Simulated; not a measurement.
# Fe2As4, a composed functional: a self-consistent calculation at fixed positions

Program: an electronic-structure code (development build), plane waves with its own PAW datasets. The cell matches entry 9012550 of the Crystallography Open Database, at 1.008 times its volume per atom.

## Input

Lengths are in Å, energies in eV and positions fractional. Keys for the starting density, mixing and convergence are left out.

```yaml
crystal:
  lattice:
    - [5.31618481, 0.0, 0.0]
    - [0.0, 6.00271995, 0.0]
    - [0.0, 0.0, 2.89034706]
  atoms:
    - { symbol: Fe, position: [0.0, 0.0, 0.0] }
    - { symbol: Fe, position: [0.5, 0.5, 0.5] }
    - { symbol: As, position: [0.1763, 0.3624, 0.0] }
    - { symbol: As, position: [0.8237, 0.6376, 0.0] }
    - { symbol: As, position: [0.6763, 0.1376, 0.5] }
    - { symbol: As, position: [0.3237, 0.8624, 0.5] }
kpoints:
  mp_grid: { grid: [4, 3, 6], shift: [0.5, 0.0, 0.0] }
magnetization:
  spin_polarized: false
scf:
  occupations: { method: fermi_dirac, width: 0.0532 }
  lower_state_search: "off"
hamiltonian:
  pseudopotentials: { kind: paw }
  xc: { exchange: { pbe: 0.77, slater: 0.23 }, correlation: lyp }
basis:
  ecutwfc: 420
```

## Result

- Free energy: -28236.7057 eV per cell, -4706.1176 eV per atom (its zero depends on the PAW datasets)
- Energy extrapolated to zero smearing: -28236.7041 eV per cell
- Valence electrons: 92
- k-points at the start of the run: 16
- Spin: not polarised

Electrons near each atom are the smooth valence density's integral over a sphere (radii in Å: Fe 1.40, As 1.40). The spheres may overlap, only waves up to 11 Å⁻¹ are summed, and the values aren't ionic charges.

| Atom | Electrons |
|---|---|
| Fe 1 | 16.24 |
| Fe 2 | 16.24 |
| As 3 | 14.27 |
| As 4 | 14.27 |
| As 5 | 14.27 |
| As 6 | 14.27 |

Long-wave Fourier components of the smooth valence density, as its integral over the cell times exp(-iG·r), in electrons:

| h k l | d, Å | Re | Im |
|---|---|---|---|
| 1 1 0 | 3.980 | 12.7 | 0.00 |
| 1 -1 0 | 3.980 | 12.7 | 0.00 |
| 0 2 0 | 3.001 | 16.6 | 0.00 |
| 2 0 0 | 2.658 | -0.93 | 0.00 |
| 1 2 0 | 2.614 | 32.1 | 0.00 |
| 1 -2 0 | 2.614 | -32.1 | 0.00 |
| 0 1 1 | 2.604 | -2.58 | 0.00 |
| 0 1 -1 | 2.604 | -2.58 | 0.00 |
| 1 0 1 | 2.539 | 36.7 | 0.00 |
| 1 0 -1 | 2.539 | 36.7 | 0.00 |
| 2 1 0 | 2.430 | -20.9 | 0.00 |
| 2 -1 0 | 2.430 | 20.9 | 0.00 |
| 1 1 1 | 2.339 | -22.7 | 0.00 |
| 1 1 -1 | 2.339 | -22.7 | 0.00 |

This state isn't known to be the ground state.
